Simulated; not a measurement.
# I2Rh2Yb, PBE: a self-consistent calculation at fixed positions

Program: an electronic-structure code (development build), plane waves with its own PAW datasets. The cell is a known structure type with other elements put in, then strained and with its atoms displaced. It was generated, and needn't be a real material.

## Input

Lengths are in Å, energies in eV and positions fractional. Keys for the starting density, mixing and convergence are left out.

```yaml
crystal:
  lattice:
    - [2.412523, 4.174704, -0.013419]
    - [-2.394517, 4.164308, 0.000552]
    - [-0.023022, -0.012242, 7.905408]
  atoms:
    - { symbol: I, position: [0.381256, 0.297156, 0.270102] }
    - { symbol: I, position: [0.545756, 0.778032, 0.70885] }
    - { symbol: Rh, position: [0.389449, 0.277309, 0.598601] }
    - { symbol: Rh, position: [0.712208, 0.731801, 0.409107] }
    - { symbol: Yb, position: [0.955367, 0.06005, 0.980224] }
kpoints:
  mp_grid: { grid: [4, 4, 3], shift: [0.0, 0.5, 0.5] }
magnetization:
  spin_polarized: false
scf:
  occupations: { method: fermi_dirac }
  lower_state_search: "off"
hamiltonian:
  pseudopotentials: { kind: paw }
  xc: pbe
basis:
  ecutwfc: 420
```

## Result

- Free energy: -41624.7845 eV per cell, -8324.9569 eV per atom (its zero depends on the PAW datasets)
- Energy extrapolated to zero smearing: -41624.6650 eV per cell
- Valence electrons: 92
- k-points at the start of the run: 24
- Spin: not polarised

Electrons near each atom are the smooth valence density's integral over a sphere (radii in Å: I 1.40, Rh 1.40, Yb 1.40). The spheres may overlap, only waves up to 11 Å⁻¹ are summed, and the values aren't ionic charges.

| Atom | Electrons |
|---|---|
| I 1 | 15.12 |
| I 2 | 15.34 |
| Rh 3 | 16.36 |
| Rh 4 | 16.17 |
| Yb 5 | 21.89 |

Long-wave Fourier components of the smooth valence density, as its integral over the cell times exp(-iG·r), in electrons:

| h k l | d, Å | Re | Im |
|---|---|---|---|
| 0 0 1 | 7.905 | -10.1 | 3.02 |
| 1 0 0 | 4.172 | -16.3 | 4.72 |
| 1 1 0 | 4.170 | -11.2 | 5.16 |
| 0 1 0 | 4.157 | 12.6 | -6.63 |
| 0 0 2 | 3.953 | 5.22 | 1.16 |
| 1 0 -1 | 3.700 | 32.1 | 5.51 |
| 1 1 -1 | 3.693 | 22.5 | -10.5 |
| 0 1 1 | 3.684 | 11.8 | -1.60 |
| 1 1 1 | 3.683 | 47.0 | -0.64 |
| 1 0 1 | 3.680 | 30.8 | -2.65 |
| 0 1 -1 | 3.674 | 27.1 | -15.6 |
| 1 0 -2 | 2.879 | 39.9 | -1.53 |
| 1 1 -2 | 2.873 | 11.9 | -2.13 |
| 0 1 2 | 2.869 | 4.06 | -1.36 |

This state isn't known to be the ground state.
